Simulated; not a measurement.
# O2RbTm, BLYP: a self-consistent calculation at fixed positions

Program: an electronic-structure code (development build), plane waves with its own PAW datasets. The cell is a known structure type with other elements put in, at an estimated volume. It was generated, and needn't be a real material.

## Input

Lengths are in Å, energies in eV and positions fractional. Keys for the starting density, mixing and convergence are left out.

```yaml
crystal:
  lattice:
    - [1.778766, 3.080912, 0.0]
    - [-1.778766, 3.080912, 0.0]
    - [0.0, -2.053938, 6.448753]
  atoms:
    - { symbol: O, position: [0.22, 0.22, 0.66] }
    - { symbol: O, position: [0.78, 0.78, 0.34] }
    - { symbol: Rb, position: [0.0, 0.0, 0.0] }
    - { symbol: Tm, position: [0.5, 0.5, 0.5] }
kpoints:
  mp_grid: { grid: [6, 6, 3], shift: [0.5, 0.5, 0.0] }
magnetization:
  spin_polarized: false
scf:
  occupations: { method: fermi_dirac }
  lower_state_search: "off"
hamiltonian:
  pseudopotentials: { kind: paw }
  xc: blyp
basis:
  ecutwfc: 420
```

## Result

- Free energy: -17357.4444 eV per cell, -4339.3611 eV per atom (its zero depends on the PAW datasets)
- Energy extrapolated to zero smearing: -17357.2406 eV per cell
- Valence electrons: 44
- k-points at the start of the run: 33
- Spin: not polarised

Electrons near each atom are the smooth valence density's integral over a sphere (radii in Å: O 0.95, Rb 1.40, Tm 1.40). The spheres may overlap, only waves up to 11 Å⁻¹ are summed, and the values aren't ionic charges.

| Atom | Electrons |
|---|---|
| O 1 | 5.65 |
| O 2 | 5.65 |
| Rb 3 | 7.47 |
| Tm 4 | 20.96 |

Long-wave Fourier components of the smooth valence density, as its integral over the cell times exp(-iG·r), in electrons:

| h k l | d, Å | Re | Im |
|---|---|---|---|
| 0 0 1 | 6.449 | -19.6 | 0.00 |
| 0 0 2 | 3.224 | 16.7 | 0.00 |
| 1 1 -1 | 3.043 | -9.81 | 0.00 |
| 0 1 0 | 3.043 | -9.81 | 0.00 |
| 1 0 0 | 3.043 | -9.81 | 0.00 |
| 0 1 -1 | 2.936 | 11.1 | 0.00 |
| 1 0 -1 | 2.936 | 11.1 | 0.00 |
| 1 1 0 | 2.936 | 11.1 | 0.00 |
| 1 1 -2 | 2.599 | 23.8 | 0.00 |
| 0 1 1 | 2.599 | 23.8 | 0.00 |
| 1 0 1 | 2.599 | 23.8 | 0.00 |
| 1 1 1 | 2.410 | -4.57 | 0.00 |
| 0 1 -2 | 2.410 | -4.57 | 0.00 |
| 1 0 -2 | 2.410 | -4.57 | 0.00 |

This state isn't known to be the ground state.
